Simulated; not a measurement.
# Ni6MnO8, r2SCAN: a self-consistent calculation at fixed positions

Program: an electronic-structure code (development build), plane waves with its own PAW datasets. The cell is a slab in vacuum. It was generated, and needn't be a real material.

## Input

Lengths are in Å, energies in eV and positions fractional. Keys for the starting density, mixing and convergence are left out.

```yaml
crystal:
  lattice:
    - [8.475421, 0.0, 0.0]
    - [0.096793, -5.969758, 0.0]
    - [0.0, 0.0, 12.672588]
  atoms:
    - { symbol: Ni, position: [0.402142, 0.893185, 0.178126] }
    - { symbol: Ni, position: [0.150151, 0.591892, 0.068172] }
    - { symbol: Ni, position: [0.887274, 0.911059, 0.201794] }
    - { symbol: Ni, position: [0.638217, 0.631817, 0.067595] }
    - { symbol: Ni, position: [0.638135, 0.155025, 0.095943] }
    - { symbol: Ni, position: [0.158394, 0.138491, 0.076075] }
    - { symbol: Mn, position: [0.367559, 0.421323, 0.182459] }
    - { symbol: O, position: [0.629113, 0.885659, 0.185657] }
    - { symbol: O, position: [0.110111, 0.899933, 0.183704] }
    - { symbol: O, position: [0.599813, 0.436001, 0.17676] }
    - { symbol: O, position: [0.894164, 0.13473, 0.056553] }
    - { symbol: O, position: [0.147724, 0.368873, 0.184334] }
    - { symbol: O, position: [0.394126, 0.103394, 0.065551] }
    - { symbol: O, position: [0.367478, 0.628054, 0.090888] }
    - { symbol: O, position: [0.881048, 0.648317, 0.073335] }
kpoints:
  mp_grid: { grid: [2, 3, 1], shift: [0.0, 0.5, 0.0] }
magnetization:
  spin_polarized: false
scf:
  occupations: { method: fermi_dirac }
  lower_state_search: "off"
hamiltonian:
  pseudopotentials: { kind: paw }
  xc: r2scan
basis:
  ecutwfc: 500
```

## Result

- Free energy: -43500.9964 eV per cell, -2900.0664 eV per atom (its zero depends on the PAW datasets)
- Energy extrapolated to zero smearing: -43500.6483 eV per cell
- Valence electrons: 171
- k-points at the start of the run: 4
- Spin: not polarised

Electrons near each atom are the smooth valence density's integral over a sphere (radii in Å: Ni 1.38, Mn 1.40, O 0.95). The spheres may overlap, only waves up to 11 Å⁻¹ are summed, and the values aren't ionic charges.

| Atom | Electrons |
|---|---|
| Ni 1 | 17.76 |
| Ni 2 | 17.49 |
| Ni 3 | 17.17 |
| Ni 4 | 17.47 |
| Ni 5 | 17.41 |
| Ni 6 | 17.51 |
| Mn 7 | 15.36 |
| O 8 | 5.58 |
| O 9 | 5.51 |
| O 10 | 5.60 |
| O 11 | 5.36 |
| O 12 | 5.57 |
| O 13 | 5.57 |
| O 14 | 5.75 |
| O 15 | 5.39 |

Long-wave Fourier components of the smooth valence density, as its integral over the cell times exp(-iG·r), in electrons:

| h k l | d, Å | Re | Im |
|---|---|---|---|
| 0 0 1 | 12.673 | 112 | -111 |
| 1 0 0 | 8.474 | -13.4 | -12.2 |
| 1 0 1 | 7.044 | -16.0 | 4.04 |
| 1 0 -1 | 7.044 | 1.13 | -19.8 |
| 0 0 2 | 6.336 | 3.43 | -121 |
| 0 1 0 | 5.970 | 10.7 | 9.09 |
| 0 1 1 | 5.401 | 9.35 | -11.4 |
| 0 1 -1 | 5.401 | -8.57 | 14.8 |
| 1 0 2 | 5.075 | -3.99 | 15.3 |
| 1 0 -2 | 5.075 | 15.9 | -13.0 |
| 1 1 0 | 4.918 | 0.07 | 11.9 |
| 1 -1 0 | 4.844 | 16.6 | 9.77 |
| 1 1 1 | 4.585 | 10.6 | -0.48 |
| 1 1 -1 | 4.585 | -15.3 | 4.37 |

This state isn't known to be the ground state.
